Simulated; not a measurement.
# Ca2Tb2P12, PBE: a self-consistent calculation at fixed positions

Program: an electronic-structure code (development build), plane waves with its own PAW datasets. The cell is a known structure type with other elements put in, at an estimated volume. It was generated, and needn't be a real material.

## Input

Lengths are in Å, energies in eV and positions fractional. Keys for the starting density, mixing and convergence are left out.

```yaml
crystal:
  lattice:
    - [5.858863, 0.0, 0.0]
    - [0.0, 5.858863, 0.0]
    - [0.0, 0.0, 8.572711]
  atoms:
    - { symbol: Ca, position: [0.0, 0.0, 0.5] }
    - { symbol: Ca, position: [0.0, 0.0, 0.0] }
    - { symbol: Tb, position: [0.5, 0.5, 0.75] }
    - { symbol: Tb, position: [0.5, 0.5, 0.25] }
    - { symbol: P, position: [0.2103, 0.255, 0.3184] }
    - { symbol: P, position: [0.745, 0.2103, 0.8184] }
    - { symbol: P, position: [0.7897, 0.745, 0.3184] }
    - { symbol: P, position: [0.255, 0.7897, 0.8184] }
    - { symbol: P, position: [0.7897, 0.745, 0.6816] }
    - { symbol: P, position: [0.255, 0.7897, 0.1816] }
    - { symbol: P, position: [0.2103, 0.255, 0.6816] }
    - { symbol: P, position: [0.745, 0.2103, 0.1816] }
    - { symbol: P, position: [0.344, 0.6769, 0.5] }
    - { symbol: P, position: [0.3231, 0.344, 0.0] }
    - { symbol: P, position: [0.656, 0.3231, 0.5] }
    - { symbol: P, position: [0.6769, 0.656, 0.0] }
kpoints:
  mp_grid: { grid: [3, 3, 2], shift: [0.0, 0.0, 0.5] }
magnetization:
  spin_polarized: false
scf:
  occupations: { method: fermi_dirac, width: 0.0152 }
  lower_state_search: "off"
hamiltonian:
  pseudopotentials: { kind: paw }
  xc: pbe
basis:
  ecutwfc: 420
```

## Result

- Free energy: -32567.5928 eV per cell, -2035.4746 eV per atom (its zero depends on the PAW datasets)
- Energy extrapolated to zero smearing: -32567.5860 eV per cell
- Valence electrons: 118
- k-points at the start of the run: 3
- Spin: not polarised

Electrons near each atom are the smooth valence density's integral over a sphere (radii in Å: Ca 1.40, Tb 1.40, P 1.39). The spheres may overlap, only waves up to 11 Å⁻¹ are summed, and the values aren't ionic charges.

| Atom | Electrons |
|---|---|
| Ca 1 | 9.04 |
| Ca 2 | 9.04 |
| Tb 3 | 18.22 |
| Tb 4 | 18.22 |
| P 5 | 4.47 |
| P 6 | 4.47 |
| P 7 | 4.47 |
| P 8 | 4.47 |
| P 9 | 4.47 |
| P 10 | 4.47 |
| P 11 | 4.47 |
| P 12 | 4.47 |
| P 13 | 4.37 |
| P 14 | 4.37 |
| P 15 | 4.37 |
| P 16 | 4.37 |

Long-wave Fourier components of the smooth valence density, as its integral over the cell times exp(-iG·r), in electrons:

| h k l | d, Å | Re | Im |
|---|---|---|---|
| 0 1 0 | 5.859 | -20.6 | 0.00 |
| 1 0 0 | 5.859 | -20.6 | 0.00 |
| 0 1 1 | 4.837 | 0.81 | 0.00 |
| 0 1 -1 | 4.837 | 0.81 | 0.00 |
| 1 0 1 | 4.837 | -0.81 | 0.00 |
| 1 0 -1 | 4.837 | -0.81 | 0.00 |
| 0 0 2 | 4.286 | -18.6 | 0.00 |
| 1 1 0 | 4.143 | 45.7 | 0.00 |
| 1 -1 0 | 4.143 | 45.7 | 0.00 |
| 1 1 1 | 3.730 | 0.81 | 0.00 |
| 1 1 -1 | 3.730 | 0.81 | 0.00 |
| 1 -1 1 | 3.730 | -0.81 | 0.00 |
| 1 -1 -1 | 3.730 | -0.81 | 0.00 |
| 0 1 2 | 3.459 | 33.0 | 0.00 |

This state isn't known to be the ground state.
